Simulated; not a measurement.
# O4Na4Cu4, PBE +U: a self-consistent calculation at fixed positions

Program: an electronic-structure code (development build), plane waves with its own PAW datasets. The cell is strained, with displaced atoms. It was generated, and needn't be a real material.

## Input

Lengths are in Å, energies in eV and positions fractional. Keys for the starting density, mixing and convergence are left out.

```yaml
crystal:
  lattice:
    - [0.019327, -0.028702, 4.599685]
    - [4.396618, -4.330194, 2.345455]
    - [4.316979, 4.269881, -2.308746]
  atoms:
    - { symbol: O, position: [0.747842, 0.189019, 0.184244] }
    - { symbol: O, position: [0.086321, 0.176664, 0.822172] }
    - { symbol: O, position: [0.742981, 0.815904, 0.816097] }
    - { symbol: O, position: [0.435231, 0.819842, 0.189876] }
    - { symbol: Na, position: [0.260617, 0.17907, 0.190102] }
    - { symbol: Na, position: [0.568416, 0.176928, 0.81958] }
    - { symbol: Na, position: [0.252253, 0.811844, 0.823917] }
    - { symbol: Na, position: [0.955702, 0.818476, 0.185594] }
    - { symbol: Cu, position: [0.896385, 0.199317, 0.505226] }
    - { symbol: Cu, position: [0.896184, 0.497416, 0.796552] }
    - { symbol: Cu, position: [0.594068, 0.793549, 0.508222] }
    - { symbol: Cu, position: [0.59275, 0.508402, 0.201189] }
kpoints:
  mp_grid: { grid: [5, 3, 3], shift: [0.5, 0.0, 0.5] }
magnetization:
  spin_polarized: false
scf:
  occupations: { method: fermi_dirac }
hamiltonian:
  pseudopotentials: { kind: paw }
  xc: pbe
  hubbard:
    projectors: all-electron-ortho-atomic
    sites: [{ species: Cu, l: d, u_eff: 3.61 }]
basis:
  ecutwfc: 420
```

## Result

- Free energy: -34715.0018 eV per cell, -2892.9168 eV per atom (its zero depends on the PAW datasets)
- Energy extrapolated to zero smearing: -34715.0018 eV per cell
- Valence electrons: 136
- k-points at the start of the run: 23
- Spin: not polarised

Electrons near each atom are the smooth valence density's integral over a sphere (radii in Å: O 0.95, Na 1.40, Cu 1.40). The spheres may overlap, only waves up to 11 Å⁻¹ are summed, and the values aren't ionic charges.

| Atom | Electrons |
|---|---|
| O 1 | 5.62 |
| O 2 | 5.62 |
| O 3 | 5.65 |
| O 4 | 5.65 |
| Na 5 | 8.61 |
| Na 6 | 8.59 |
| Na 7 | 8.59 |
| Na 8 | 8.56 |
| Cu 9 | 18.78 |
| Cu 10 | 18.70 |
| Cu 11 | 18.91 |
| Cu 12 | 18.76 |

Eigenvalues of the Hubbard occupation matrices (for one spin):

- Cu 9 3d: 0.88 1.00 1.00 1.00 1.00
- Cu 10 3d: 0.89 1.00 1.00 1.00 1.00
- Cu 11 3d: 0.88 0.99 1.00 1.00 1.00
- Cu 12 3d: 0.89 1.00 1.00 1.00 1.00

Long-wave Fourier components of the smooth valence density, as the integral over the cell of the density times exp(-iG·r), in electrons:

| h k l | d, Å | Re | Im |
|---|---|---|---|
| 0 1 0 | 6.153 | -1.84 | 1.14 |
| 0 0 1 | 6.068 | -2.21 | 0.98 |
| 0 1 1 | 4.356 | -10.2 | 0.25 |
| 0 1 -1 | 4.285 | -11.0 | -0.03 |
| 1 1 0 | 4.081 | 1.56 | -37.0 |
| 1 1 -1 | 4.074 | -1.50 | 37.8 |
| 1 0 -1 | 4.053 | 2.35 | -36.1 |
| 1 0 0 | 4.032 | -2.06 | 33.7 |
| 0 2 0 | 3.076 | -24.6 | -2.87 |
| 0 0 2 | 3.034 | -25.0 | -1.28 |
| 1 2 0 | 2.996 | 2.05 | -2.74 |
| 1 2 -1 | 2.982 | -3.18 | 7.33 |
| 1 1 1 | 2.960 | 1.02 | -6.31 |
| 1 -1 -1 | 2.958 | 1.18 | -5.90 |

This state isn't known to be the ground state.
